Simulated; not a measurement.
# H16, r2SCAN: a self-consistent calculation at fixed positions

Program: an electronic-structure code (development build), plane waves with its own PAW datasets. The cell is a slab in vacuum. It was generated, and needn't be a real material.

## Input

Lengths are in Å, energies in eV and positions fractional. Keys for the starting density, mixing and convergence are left out.

```yaml
crystal:
  lattice:
    - [3.201074, 0.0, 0.0]
    - [0.024296, -2.006605, 0.0]
    - [0.0, 0.0, 29.26428864]
  atoms:
    - { symbol: H, position: [0.294848, 0.462225, 0.2904564] }
    - { symbol: H, position: [0.298796, 0.979354, 0.35120729] }
    - { symbol: H, position: [0.209086, 0.593885, 0.4019606] }
    - { symbol: H, position: [0.234128, 0.009362, 0.46707204] }
    - { symbol: H, position: [0.266534, 0.537549, 0.52771503] }
    - { symbol: H, position: [0.279546, 0.934405, 0.57700533] }
    - { symbol: H, position: [0.250659, 0.418471, 0.64113643] }
    - { symbol: H, position: [0.296742, 0.855517, 0.69019252] }
    - { symbol: H, position: [0.685599, 0.170283, 0.30589862] }
    - { symbol: H, position: [0.803273, 0.602277, 0.35721655] }
    - { symbol: H, position: [0.759155, 0.995669, 0.42797004] }
    - { symbol: H, position: [0.732703, 0.558488, 0.48462553] }
    - { symbol: H, position: [0.837732, 0.983726, 0.5419201] }
    - { symbol: H, position: [0.75689, 0.481854, 0.59948902] }
    - { symbol: H, position: [0.822422, 0.856954, 0.65615706] }
    - { symbol: H, position: [0.852079, 0.385894, 0.7095436] }
kpoints:
  mp_grid: { grid: [6, 9, 1], shift: [0.0, 0.5, 0.0] }
magnetization:
  spin_polarized: false
scf:
  occupations: { method: methfessel_paxton, width: 0.0561 }
  lower_state_search: "off"
hamiltonian:
  pseudopotentials: { kind: paw }
  xc: r2scan
efield:
  axis: 3
  dipole_correction: true
basis:
  ecutwfc: 500
```

## Result

- Free energy: -229.5503 eV per cell, -14.3469 eV per atom (its zero depends on the PAW datasets)
- Energy extrapolated to zero smearing: -229.5503 eV per cell
- Valence electrons: 16
- k-points at the start of the run: 28
- Spin: not polarised

Electrons near each atom are the smooth valence density's integral over a sphere (radii in Å: H 0.66). The spheres may overlap, only waves up to 11 Å⁻¹ are summed, and the values aren't ionic charges.

| Atom | Electrons |
|---|---|
| H 1 | 0.47 |
| H 2 | 0.43 |
| H 3 | 0.43 |
| H 4 | 0.43 |
| H 5 | 0.43 |
| H 6 | 0.44 |
| H 7 | 0.45 |
| H 8 | 0.44 |
| H 9 | 0.46 |
| H 10 | 0.45 |
| H 11 | 0.44 |
| H 12 | 0.43 |
| H 13 | 0.44 |
| H 14 | 0.44 |
| H 15 | 0.43 |
| H 16 | 0.43 |

Long-wave Fourier components of the smooth valence density, as its integral over the cell times exp(-iG·r), in electrons:

| h k l | d, Å | Re | Im |
|---|---|---|---|
| 0 0 1 | 29.264 | -10.9 | 0.17 |
| 0 0 2 | 14.632 | 1.16 | -0.29 |
| 0 0 3 | 9.755 | 3.55 | 0.29 |
| 0 0 4 | 7.316 | -1.24 | -0.19 |
| 0 0 5 | 5.853 | -2.05 | 0.13 |
| 0 0 6 | 4.877 | 1.62 | -0.19 |
| 0 0 7 | 4.181 | 0.75 | 0.25 |
| 0 0 8 | 3.658 | -1.35 | -0.11 |
| 0 0 9 | 3.252 | 0.14 | -0.22 |
| 1 0 0 | 3.201 | 0.39 | -0.25 |
| 1 0 1 | 3.182 | -0.59 | 0.96 |
| 1 0 -1 | 3.182 | -0.19 | -0.64 |
| 1 0 2 | 3.127 | 0.33 | -0.42 |
| 1 0 -2 | 3.127 | 0.33 | 0.46 |

This state isn't known to be the ground state.
